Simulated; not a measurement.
# Pr2Co2SiC, PBE: a self-consistent calculation at fixed positions

Program: an electronic-structure code (development build), plane waves with its own PAW datasets. The cell is strained, with displaced atoms. It was generated, and needn't be a real material.

## Input

Lengths are in Å, energies in eV and positions fractional. Keys for the starting density, mixing and convergence are left out.

```yaml
crystal:
  lattice:
    - [-2.007544, 3.024317, 4.481912]
    - [4.080004, 0.057235, -0.009974]
    - [2.094859, 3.147658, -4.526818]
  atoms:
    - { symbol: Pr, position: [0.291098, 0.797467, 0.659862] }
    - { symbol: Pr, position: [0.690327, 0.157391, 0.287439] }
    - { symbol: Co, position: [0.753743, 0.509982, 0.776937] }
    - { symbol: Co, position: [0.191707, 0.438549, 0.180481] }
    - { symbol: Si, position: [0.005693, 0.014047, 0.001995] }
    - { symbol: C, position: [0.493649, 0.50444, 0.515651] }
kpoints:
  mp_grid: { grid: [4, 5, 4], shift: [0.0, 0.0, 0.5] }
magnetization:
  spin_polarized: false
scf:
  occupations: { method: fermi_dirac }
  lower_state_search: "off"
hamiltonian:
  pseudopotentials: { kind: paw }
  xc: pbe
basis:
  ecutwfc: 420
```

## Result

- Free energy: -25008.7630 eV per cell, -4168.1272 eV per atom (its zero depends on the PAW datasets)
- Energy extrapolated to zero smearing: -25008.2967 eV per cell
- Valence electrons: 68
- k-points at the start of the run: 40
- Spin: not polarised

Electrons near each atom are the smooth valence density's integral over a sphere (radii in Å: Pr 1.40, Co 1.39, Si 1.40, C 1.06). The spheres may overlap, only waves up to 11 Å⁻¹ are summed, and the values aren't ionic charges.

| Atom | Electrons |
|---|---|
| Pr 1 | 10.44 |
| Pr 2 | 10.41 |
| Co 3 | 17.44 |
| Co 4 | 17.03 |
| Si 5 | 3.56 |
| C 6 | 4.08 |

Long-wave Fourier components of the smooth valence density, as its integral over the cell times exp(-iG·r), in electrons:

| h k l | d, Å | Re | Im |
|---|---|---|---|
| 0 0 1 | 5.123 | 1.07 | 0.28 |
| 1 0 0 | 5.054 | -0.76 | 0.41 |
| 1 0 -1 | 4.499 | 22.0 | 2.92 |
| 1 -1 -1 | 3.721 | -23.3 | 1.94 |
| 0 1 0 | 3.708 | -21.7 | -3.59 |
| 0 1 1 | 3.447 | -21.6 | -8.59 |
| 1 -1 0 | 3.359 | -7.86 | 1.37 |
| 1 0 1 | 3.085 | -6.53 | -4.46 |
| 1 -1 -2 | 2.752 | -3.96 | 1.25 |
| 1 1 0 | 2.721 | 0.52 | -1.91 |
| 1 0 -2 | 2.713 | 16.4 | -3.72 |
| 0 1 -1 | 2.697 | 7.30 | -0.15 |
| 2 -1 -1 | 2.686 | 13.7 | -0.83 |
| 2 0 -1 | 2.682 | 8.72 | -0.40 |

This state isn't known to be the ground state.
